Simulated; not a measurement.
# BaGaHSn2NCa3, r2SCAN: a self-consistent calculation at fixed positions

Program: an electronic-structure code (development build), plane waves with its own PAW datasets. The cell is a stack of two films. It was generated, and needn't be a real material.

## Input

Lengths are in Å, energies in eV and positions fractional. Keys for the starting density, mixing and convergence are left out.

```yaml
crystal:
  lattice:
    - [5.02124, -0.044704, -0.119384]
    - [0.041479, -4.545747, 0.045912]
    - [-0.229103, -0.094957, 9.582876]
  atoms:
    - { symbol: Ba, position: [0.916204, 0.809086, 0.087309] }
    - { symbol: Ga, position: [0.451047, 0.722969, 0.315506] }
    - { symbol: H, position: [0.769688, 0.751683, 0.326391] }
    - { symbol: Sn, position: [0.346418, 0.298744, 0.188529] }
    - { symbol: "N", position: [0.254047, 0.7827, 0.553272] }
    - { symbol: Sn, position: [0.730882, 0.224676, 0.836008] }
    - { symbol: Ca, position: [0.264808, 0.183023, 0.802181] }
    - { symbol: Ca, position: [0.73725, 0.223443, 0.576564] }
    - { symbol: Ca, position: [0.729111, 0.717067, 0.813653] }
kpoints:
  mp_grid: { grid: [4, 4, 2], shift: [0.0, 0.5, 0.0] }
magnetization:
  spin_polarized: false
scf:
  occupations: { method: gaussian, width: 0.0283 }
  lower_state_search: "off"
hamiltonian:
  pseudopotentials: { kind: paw }
  xc: r2scan
basis:
  ecutwfc: 500
```

## Result

- Free energy: -27687.2538 eV per cell, -3076.3615 eV per atom (its zero depends on the PAW datasets)
- Energy extrapolated to zero smearing: -27687.2523 eV per cell
- Valence electrons: 87
- k-points at the start of the run: 16
- Spin: not polarised

Electrons near each atom are the smooth valence density's integral over a sphere (radii in Å: Ba 1.40, Ga 1.40, H 0.66, Sn 1.40, N 1.02, Ca 1.40). The spheres may overlap, only waves up to 11 Å⁻¹ are summed, and the values aren't ionic charges.

| Atom | Electrons |
|---|---|
| Ba 1 | 7.51 |
| Ga 2 | 12.20 |
| H 3 | 0.68 |
| Sn 4 | 12.39 |
| N 5 | 4.31 |
| Sn 6 | 13.32 |
| Ca 7 | 8.83 |
| Ca 8 | 8.53 |
| Ca 9 | 9.31 |

Long-wave Fourier components of the smooth valence density, as its integral over the cell times exp(-iG·r), in electrons:

| h k l | d, Å | Re | Im |
|---|---|---|---|
| 0 0 1 | 9.573 | 7.61 | 5.42 |
| 1 0 0 | 5.016 | -15.2 | 5.87 |
| 0 0 2 | 4.787 | -21.9 | 6.48 |
| 0 1 0 | 4.545 | 2.40 | -6.55 |
| 1 0 -1 | 4.534 | 25.5 | -5.29 |
| 1 0 1 | 4.358 | -14.3 | 13.2 |
| 0 1 1 | 4.139 | 14.8 | 0.53 |
| 0 1 -1 | 4.073 | -13.6 | -13.7 |
| 1 0 -2 | 3.549 | 21.4 | 12.6 |
| 1 1 0 | 3.400 | 4.16 | 2.00 |
| 1 0 2 | 3.383 | 4.78 | -3.15 |
| 1 -1 0 | 3.337 | 3.84 | 1.09 |
| 0 1 2 | 3.330 | -2.68 | 4.85 |
| 0 1 -2 | 3.262 | 8.74 | 4.73 |

This state isn't known to be the ground state.
